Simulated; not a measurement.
# Sb2Te4Ni4, r2SCAN: a self-consistent calculation at fixed positions

Program: an electronic-structure code (development build), plane waves with its own PAW datasets. The cell is strained, with displaced atoms. It was generated, and needn't be a real material.

## Input

Lengths are in Å, energies in eV and positions fractional. Keys for the starting density, mixing and convergence are left out.

```yaml
crystal:
  lattice:
    - [3.973069, -0.143614, 0.008176]
    - [-2.110908, 3.519542, -0.070557]
    - [0.032748, -0.30744, 15.817801]
  atoms:
    - { symbol: Sb, position: [0.324892, 0.65892, 0.250428] }
    - { symbol: Sb, position: [0.64147, 0.344532, 0.750101] }
    - { symbol: Te, position: [0.355346, 0.673382, 0.586116] }
    - { symbol: Te, position: [0.670898, 0.356976, 0.089676] }
    - { symbol: Te, position: [0.343082, 0.677791, 0.917808] }
    - { symbol: Te, position: [0.66883, 0.331239, 0.418977] }
    - { symbol: Ni, position: [0.993285, 0.001587, 0.167316] }
    - { symbol: Ni, position: [0.010979, 0.004072, 0.662552] }
    - { symbol: Ni, position: [0.007065, 0.007161, 0.334141] }
    - { symbol: Ni, position: [0.975839, 0.994638, 0.840899] }
kpoints:
  mp_grid: { grid: [5, 5, 2], shift: [0.5, 0.0, 0.5] }
magnetization:
  spin_polarized: false
scf:
  occupations: { method: fermi_dirac }
  lower_state_search: "off"
hamiltonian:
  pseudopotentials: { kind: paw }
  xc: r2scan
basis:
  ecutwfc: 500
```

## Result

- Free energy: -64360.7981 eV per cell, -6436.0798 eV per atom (its zero depends on the PAW datasets)
- Energy extrapolated to zero smearing: -64360.7142 eV per cell
- Valence electrons: 166
- k-points at the start of the run: 25
- Spin: not polarised

Electrons near each atom are the smooth valence density's integral over a sphere (radii in Å: Sb 1.40, Te 1.40, Ni 1.38). The spheres may overlap, only waves up to 11 Å⁻¹ are summed, and the values aren't ionic charges.

| Atom | Electrons |
|---|---|
| Sb 1 | 13.15 |
| Sb 2 | 13.12 |
| Te 3 | 14.10 |
| Te 4 | 14.10 |
| Te 5 | 14.09 |
| Te 6 | 14.06 |
| Ni 7 | 17.82 |
| Ni 8 | 17.77 |
| Ni 9 | 17.71 |
| Ni 10 | 17.73 |

Long-wave Fourier components of the smooth valence density, as its integral over the cell times exp(-iG·r), in electrons:

| h k l | d, Å | Re | Im |
|---|---|---|---|
| 0 0 1 | 15.809 | -0.08 | -0.86 |
| 0 0 2 | 7.904 | -31.1 | -0.53 |
| 0 0 3 | 5.270 | -0.97 | 3.61 |
| 0 0 4 | 3.952 | -36.8 | 2.89 |
| 1 -1 0 | 3.548 | 31.0 | 0.92 |
| 1 -1 1 | 3.478 | -0.68 | 2.38 |
| 1 -1 -1 | 3.446 | 1.72 | -0.53 |
| 0 1 0 | 3.439 | 26.1 | 0.80 |
| 0 1 -1 | 3.388 | 1.91 | 1.47 |
| 0 1 1 | 3.334 | -3.25 | 2.40 |
| 1 0 0 | 3.333 | 24.9 | 1.37 |
| 1 0 -1 | 3.272 | 0.34 | 4.95 |
| 1 -1 2 | 3.263 | -29.8 | -0.98 |
| 1 0 1 | 3.250 | 1.23 | -1.65 |

This state isn't known to be the ground state.
